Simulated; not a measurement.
# Co3HoGa2, PBE: a self-consistent calculation at fixed positions

Program: an electronic-structure code (development build), plane waves with its own PAW datasets. The cell is a known structure type with other elements put in, at an estimated volume. It was generated, and needn't be a real material.

## Input

Lengths are in Å, energies in eV and positions fractional. Keys for the starting density, mixing and convergence are left out.

```yaml
crystal:
  lattice:
    - [5.623303, 0.0, 0.0]
    - [-2.811652, 4.869927, 0.0]
    - [0.0, 0.0, 3.406695]
  atoms:
    - { symbol: Co, position: [0.5, 0.0, 0.5] }
    - { symbol: Co, position: [0.5, 0.5, 0.5] }
    - { symbol: Co, position: [0.0, 0.5, 0.5] }
    - { symbol: Ho, position: [0.0, 0.0, 0.0] }
    - { symbol: Ga, position: [0.3333, 0.6667, 0.0] }
    - { symbol: Ga, position: [0.6666, 0.3333, 0.0] }
kpoints:
  mp_grid: { grid: [4, 4, 5], shift: [0.0, 0.0, 0.5] }
magnetization:
  spin_polarized: false
scf:
  occupations: { method: fermi_dirac, width: 0.1305 }
  lower_state_search: "off"
hamiltonian:
  pseudopotentials: { kind: paw }
  xc: pbe
basis:
  ecutwfc: 420
```

## Result

- Free energy: -34262.9225 eV per cell, -5710.4871 eV per atom (its zero depends on the PAW datasets)
- Energy extrapolated to zero smearing: -34262.3000 eV per cell
- Valence electrons: 98
- k-points at the start of the run: 21
- Spin: not polarised

Electrons near each atom are the smooth valence density's integral over a sphere (radii in Å: Co 1.39, Ho 1.40, Ga 1.40). The spheres may overlap, only waves up to 11 Å⁻¹ are summed, and the values aren't ionic charges.

| Atom | Electrons |
|---|---|
| Co 1 | 16.78 |
| Co 2 | 16.78 |
| Co 3 | 16.78 |
| Ho 4 | 18.90 |
| Ga 5 | 12.60 |
| Ga 6 | 12.60 |

Long-wave Fourier components of the smooth valence density, as its integral over the cell times exp(-iG·r), in electrons:

| h k l | d, Å | Re | Im |
|---|---|---|---|
| 0 1 0 | 4.870 | -8.88 | 0.00 |
| 1 0 0 | 4.870 | -8.88 | 0.00 |
| 1 -1 0 | 4.870 | -8.88 | 0.00 |
| 0 0 1 | 3.407 | -6.12 | 0.00 |
| 1 1 0 | 2.812 | 18.2 | 0.01 |
| 1 -2 0 | 2.812 | 18.2 | 0.01 |
| 2 -1 0 | 2.812 | 18.2 | 0.01 |
| 0 1 1 | 2.792 | 16.3 | 0.00 |
| 0 1 -1 | 2.792 | 16.3 | 0.00 |
| 1 0 1 | 2.792 | 16.3 | 0.00 |
| 1 0 -1 | 2.792 | 16.3 | 0.00 |
| 1 -1 1 | 2.792 | 16.3 | 0.00 |
| 1 -1 -1 | 2.792 | 16.3 | 0.00 |
| 0 2 0 | 2.435 | 36.9 | 0.00 |

This state isn't known to be the ground state.
